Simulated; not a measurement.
# Sm3Pd3Tl3, PBE: a self-consistent calculation at fixed positions

Program: an electronic-structure code (development build), plane waves with its own PAW datasets. The cell is strained, with displaced atoms. It was generated, and needn't be a real material.

## Input

Lengths are in Å, energies in eV and positions fractional. Keys for the starting density, mixing and convergence are left out.

```yaml
crystal:
  lattice:
    - [7.563887, -0.010604, 0.004384]
    - [-3.791127, 6.564801, 0.00647]
    - [0.002163, 0.004935, 3.745857]
  atoms:
    - { symbol: Sm, position: [0.580724, 0.004556, 0.498382] }
    - { symbol: Sm, position: [0.409234, 0.398666, 0.481884] }
    - { symbol: Sm, position: [0.000199, 0.600968, 0.50928] }
    - { symbol: Pd, position: [0.015508, 0.003028, 0.51691] }
    - { symbol: Tl, position: [0.273835, 0.008177, 0.973033] }
    - { symbol: Tl, position: [0.740507, 0.768965, 0.954519] }
    - { symbol: Tl, position: [0.997488, 0.247509, 0.016733] }
    - { symbol: Pd, position: [0.307745, 0.669374, 0.001268] }
    - { symbol: Pd, position: [0.654433, 0.318683, 0.997827] }
kpoints:
  mp_grid: { grid: [3, 3, 5], shift: [0.0, 0.5, 0.0] }
magnetization:
  spin_polarized: false
scf:
  occupations: { method: fermi_dirac }
  lower_state_search: "off"
hamiltonian:
  pseudopotentials: { kind: paw }
  xc: pbe
basis:
  ecutwfc: 420
```

## Result

- Free energy: -79975.1114 eV per cell, -8886.1235 eV per atom (its zero depends on the PAW datasets)
- Energy extrapolated to zero smearing: -79973.9539 eV per cell
- Valence electrons: 141
- k-points at the start of the run: 23
- Spin: not polarised

Electrons near each atom are the smooth valence density's integral over a sphere (radii in Å: Sm 1.40, Pd 1.40, Tl 1.40). The spheres may overlap, only waves up to 11 Å⁻¹ are summed, and the values aren't ionic charges.

| Atom | Electrons |
|---|---|
| Sm 1 | 13.87 |
| Sm 2 | 13.80 |
| Sm 3 | 13.81 |
| Pd 4 | 17.61 |
| Tl 5 | 11.68 |
| Tl 6 | 11.53 |
| Tl 7 | 11.53 |
| Pd 8 | 17.44 |
| Pd 9 | 17.48 |

Long-wave Fourier components of the smooth valence density, as its integral over the cell times exp(-iG·r), in electrons:

| h k l | d, Å | Re | Im |
|---|---|---|---|
| 1 -1 0 | 6.561 | -2.29 | -3.49 |
| 0 1 0 | 6.559 | 5.91 | -1.94 |
| 1 0 0 | 6.545 | 0.26 | -3.87 |
| 1 -2 0 | 3.790 | 19.6 | 5.22 |
| 2 -1 0 | 3.782 | 17.4 | 1.91 |
| 1 1 0 | 3.781 | 16.5 | 7.70 |
| 0 0 1 | 3.746 | 7.27 | 3.78 |
| 2 -2 0 | 3.280 | 14.0 | 0.88 |
| 0 2 0 | 3.280 | 5.26 | -1.34 |
| 2 0 0 | 3.272 | 9.49 | -3.69 |
| 0 1 1 | 3.256 | -13.1 | 2.52 |
| 1 0 1 | 3.254 | -12.6 | 2.01 |
| 1 -1 -1 | 3.253 | -16.1 | 1.19 |
| 1 -1 1 | 3.252 | -11.5 | 4.87 |

This state isn't known to be the ground state.
